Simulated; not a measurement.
# Cl4Zn2, PBE: a self-consistent calculation at fixed positions

Program: an electronic-structure code (development build), plane waves with its own PAW datasets. The cell is a slab in vacuum. It was generated, and needn't be a real material.

## Input

Lengths are in Å, energies in eV and positions fractional. Keys for the starting density, mixing and convergence are left out.

```yaml
crystal:
  lattice:
    - [3.556201, 0.0, 0.0]
    - [0.084569, 5.803673, 0.0]
    - [0.0, 0.0, 20.48102927]
  atoms:
    - { symbol: Cl, position: [0.923733, 0.233563, 0.47479611] }
    - { symbol: Cl, position: [0.446069, 0.232162, 0.62632371] }
    - { symbol: Cl, position: [0.428915, 0.776967, 0.42052266] }
    - { symbol: Cl, position: [0.903541, 0.762043, 0.5715282] }
    - { symbol: Zn, position: [0.914841, 0.004461, 0.37367629] }
    - { symbol: Zn, position: [0.436781, 0.994615, 0.52184997] }
kpoints:
  mp_grid: { grid: [5, 3, 1], shift: [0.0, 0.5, 0.0] }
magnetization:
  spin_polarized: false
scf:
  occupations: { method: fermi_dirac }
hamiltonian:
  pseudopotentials: { kind: paw }
  xc: pbe
basis:
  ecutwfc: 420
efield:
  axis: 3
  dipole_correction: true
```

## Result

- Free energy: -10958.8619 eV per cell, -1826.4770 eV per atom (its zero depends on the PAW datasets)
- Energy extrapolated to zero smearing: -10958.7742 eV per cell
- Valence electrons: 52
- k-points at the start of the run: 8
- Spin: not polarised

Electrons near each atom are the smooth valence density's integral over a sphere (radii in Å: Cl 1.28, Zn 1.40). The spheres may overlap, only waves up to 11 Å⁻¹ are summed, and the values aren't ionic charges.

| Atom | Electrons |
|---|---|
| Cl 1 | 6.23 |
| Cl 2 | 5.97 |
| Cl 3 | 6.24 |
| Cl 4 | 6.16 |
| Zn 5 | 10.96 |
| Zn 6 | 11.18 |

Long-wave Fourier components of the smooth valence density, as its integral over the cell times exp(-iG·r), in electrons:

| h k l | d, Å | Re | Im |
|---|---|---|---|
| 0 0 1 | 20.481 | -44.0 | -3.20 |
| 0 0 2 | 10.241 | 24.7 | 4.11 |
| 0 0 3 | 6.827 | -4.91 | -1.86 |
| 0 1 0 | 5.804 | 23.8 | 0.05 |
| 0 1 1 | 5.584 | -16.9 | -6.58 |
| 0 1 -1 | 5.584 | -23.1 | 5.28 |
| 0 0 4 | 5.120 | -6.10 | -2.60 |
| 0 1 2 | 5.049 | 7.35 | 9.04 |
| 0 1 -2 | 5.049 | 14.5 | -5.87 |
| 0 1 3 | 4.422 | -1.22 | -4.33 |
| 0 1 -3 | 4.422 | -2.92 | 2.06 |
| 0 0 5 | 4.096 | 5.87 | 7.08 |
| 0 1 4 | 3.840 | 1.48 | -5.96 |
| 0 1 -4 | 3.840 | -5.30 | 2.98 |

This state isn't known to be the ground state.
